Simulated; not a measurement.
# La2Bi4O8I2, r2SCAN: a self-consistent calculation at fixed positions

Program: an electronic-structure code (development build), plane waves with its own PAW datasets. The cell is a slab in vacuum. It was generated, and needn't be a real material.

## Input

Lengths are in Å, energies in eV and positions fractional. Keys for the starting density, mixing and convergence are left out.

```yaml
crystal:
  lattice:
    - [9.417585, 0.0, 0.0]
    - [0.229028, 4.056481, 0.0]
    - [0.0, 0.0, 18.77441]
  atoms:
    - { symbol: La, position: [0.005711, 0.976579, 0.059015] }
    - { symbol: La, position: [0.980272, 0.928315, 0.275637] }
    - { symbol: Bi, position: [0.720047, 0.469099, 0.161269] }
    - { symbol: Bi, position: [0.71539, 0.472993, 0.378767] }
    - { symbol: Bi, position: [0.247883, 0.475901, 0.160246] }
    - { symbol: Bi, position: [0.232732, 0.461844, 0.377137] }
    - { symbol: O, position: [0.843352, 0.499487, 0.054676] }
    - { symbol: O, position: [0.825685, 0.516119, 0.273361] }
    - { symbol: O, position: [0.829507, 0.985687, 0.163964] }
    - { symbol: O, position: [0.802816, 0.97325, 0.37434] }
    - { symbol: O, position: [0.144445, 0.488604, 0.053893] }
    - { symbol: O, position: [0.124401, 0.471348, 0.267705] }
    - { symbol: O, position: [0.146251, 0.984088, 0.1587] }
    - { symbol: O, position: [0.137686, 0.980233, 0.380823] }
    - { symbol: I, position: [0.504761, 0.98144, 0.055319] }
    - { symbol: I, position: [0.478897, 0.967673, 0.264811] }
kpoints:
  mp_grid: { grid: [2, 5, 1], shift: [0.0, 0.5, 0.0] }
magnetization:
  spin_polarized: false
scf:
  occupations: { method: fermi_dirac }
  lower_state_search: "off"
hamiltonian:
  pseudopotentials: { kind: paw }
  xc: r2scan
basis:
  ecutwfc: 500
```

## Result

- Free energy: -81784.1244 eV per cell, -5111.5078 eV per atom (its zero depends on the PAW datasets)
- Energy extrapolated to zero smearing: -81784.0499 eV per cell
- Valence electrons: 164
- k-points at the start of the run: 6
- Spin: not polarised

Electrons near each atom are the smooth valence density's integral over a sphere (radii in Å: La 1.40, Bi 1.40, O 0.95, I 1.40). The spheres may overlap, only waves up to 11 Å⁻¹ are summed, and the values aren't ionic charges.

| Atom | Electrons |
|---|---|
| La 1 | 8.23 |
| La 2 | 8.29 |
| Bi 3 | 12.63 |
| Bi 4 | 12.66 |
| Bi 5 | 12.67 |
| Bi 6 | 12.63 |
| O 7 | 5.56 |
| O 8 | 5.69 |
| O 9 | 5.68 |
| O 10 | 5.66 |
| O 11 | 5.65 |
| O 12 | 5.70 |
| O 13 | 5.73 |
| O 14 | 5.64 |
| I 15 | 15.04 |
| I 16 | 15.09 |

Long-wave Fourier components of the smooth valence density, as the integral over the cell of the density times exp(-iG·r), in electrons:

| h k l | d, Å | Re | Im |
|---|---|---|---|
| 0 0 1 | 18.774 | 24.6 | -116 |
| 1 0 0 | 9.403 | 9.32 | 1.73 |
| 0 0 2 | 9.387 | -23.4 | -11.4 |
| 1 0 1 | 8.407 | -0.40 | -7.65 |
| 1 0 -1 | 8.407 | -2.96 | 6.59 |
| 1 0 2 | 6.643 | -2.60 | 1.39 |
| 1 0 -2 | 6.643 | -0.43 | -2.07 |
| 0 0 3 | 6.258 | 17.9 | -29.0 |
| 1 0 3 | 5.210 | 0.63 | -3.33 |
| 1 0 -3 | 5.210 | -0.12 | 5.92 |
| 2 0 0 | 4.701 | -18.1 | -11.3 |
| 0 0 4 | 4.694 | -20.3 | -17.3 |
| 2 0 1 | 4.561 | 11.9 | 18.9 |
| 2 0 -1 | 4.561 | 24.9 | -15.4 |

This state isn't known to be the ground state.
